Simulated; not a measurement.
# Cl6Ga2, PBE: a self-consistent calculation at fixed positions

Program: an electronic-structure code (development build), plane waves with its own PAW datasets. The cell is a crystal's, with a point defect. It was generated, and needn't be a real material.

## Input

Lengths are in Å, energies in eV and positions fractional. Keys for the starting density, mixing and convergence are left out.

```yaml
crystal:
  lattice:
    - [0.014836, 6.689934, -0.026194]
    - [5.726179, -3.332037, 0.041451]
    - [-1.805897, 3.362819, -5.622795]
  atoms:
    - { symbol: Cl, position: [0.714977, 0.991139, 0.994737] }
    - { symbol: Cl, position: [0.261126, 0.008532, 0.010386] }
    - { symbol: Cl, position: [0.316015, 0.176293, 0.555967] }
    - { symbol: Cl, position: [0.681114, 0.82016, 0.437232] }
    - { symbol: Cl, position: [0.173291, 0.570111, 0.211913] }
    - { symbol: Ga, position: [0.816834, 0.426645, 0.798756] }
    - { symbol: Ga, position: [0.345752, 0.911198, 0.232224] }
    - { symbol: Cl, position: [0.669721, 0.093703, 0.770207] }
kpoints:
  mp_grid: { grid: [4, 4, 3], shift: [0.5, 0.5, 0.0] }
magnetization:
  spin_polarized: false
scf:
  occupations: { method: cold, width: 0.2599 }
  lower_state_search: "off"
hamiltonian:
  pseudopotentials: { kind: paw }
  xc: pbe
total_charge: -1
basis:
  ecutwfc: 420
```

## Result

- Free energy: -14037.5173 eV per cell, -1754.6897 eV per atom (its zero depends on the PAW datasets)
- Energy extrapolated to zero smearing: -14037.5172 eV per cell
- Valence electrons: 69
- k-points at the start of the run: 24
- Spin: not polarised

Electrons near each atom are the smooth valence density's integral over a sphere (radii in Å: Cl 1.28, Ga 1.40). The spheres may overlap, only waves up to 11 Å⁻¹ are summed, and the values aren't ionic charges.

| Atom | Electrons |
|---|---|
| Cl 1 | 6.50 |
| Cl 2 | 6.37 |
| Cl 3 | 6.37 |
| Cl 4 | 6.30 |
| Cl 5 | 6.47 |
| Ga 6 | 12.47 |
| Ga 7 | 13.21 |
| Cl 8 | 6.98 |

Long-wave Fourier components of the smooth valence density, as its integral over the cell times exp(-iG·r), in electrons:

| h k l | d, Å | Re | Im |
|---|---|---|---|
| 0 0 1 | 5.601 | 7.56 | -0.84 |
| 1 -1 1 | 5.456 | -7.41 | -0.49 |
| 1 0 0 | 5.451 | -8.09 | 0.81 |
| 0 1 0 | 5.447 | 15.3 | 0.42 |
| 1 0 1 | 4.796 | -21.0 | 7.05 |
| 1 -1 0 | 4.754 | -21.3 | -5.89 |
| 0 1 -1 | 4.708 | -15.0 | 9.17 |
| 0 1 1 | 3.409 | 18.5 | -10.1 |
| 1 -1 2 | 3.396 | 22.5 | 2.95 |
| 1 0 -1 | 3.379 | 23.7 | -4.12 |
| 2 -1 1 | 3.345 | 27.3 | -2.00 |
| 1 1 0 | 3.325 | -9.34 | -11.3 |
| 1 -2 1 | 3.312 | -7.33 | 10.8 |
| 1 0 2 | 2.923 | -14.4 | 1.89 |

This state isn't known to be the ground state.
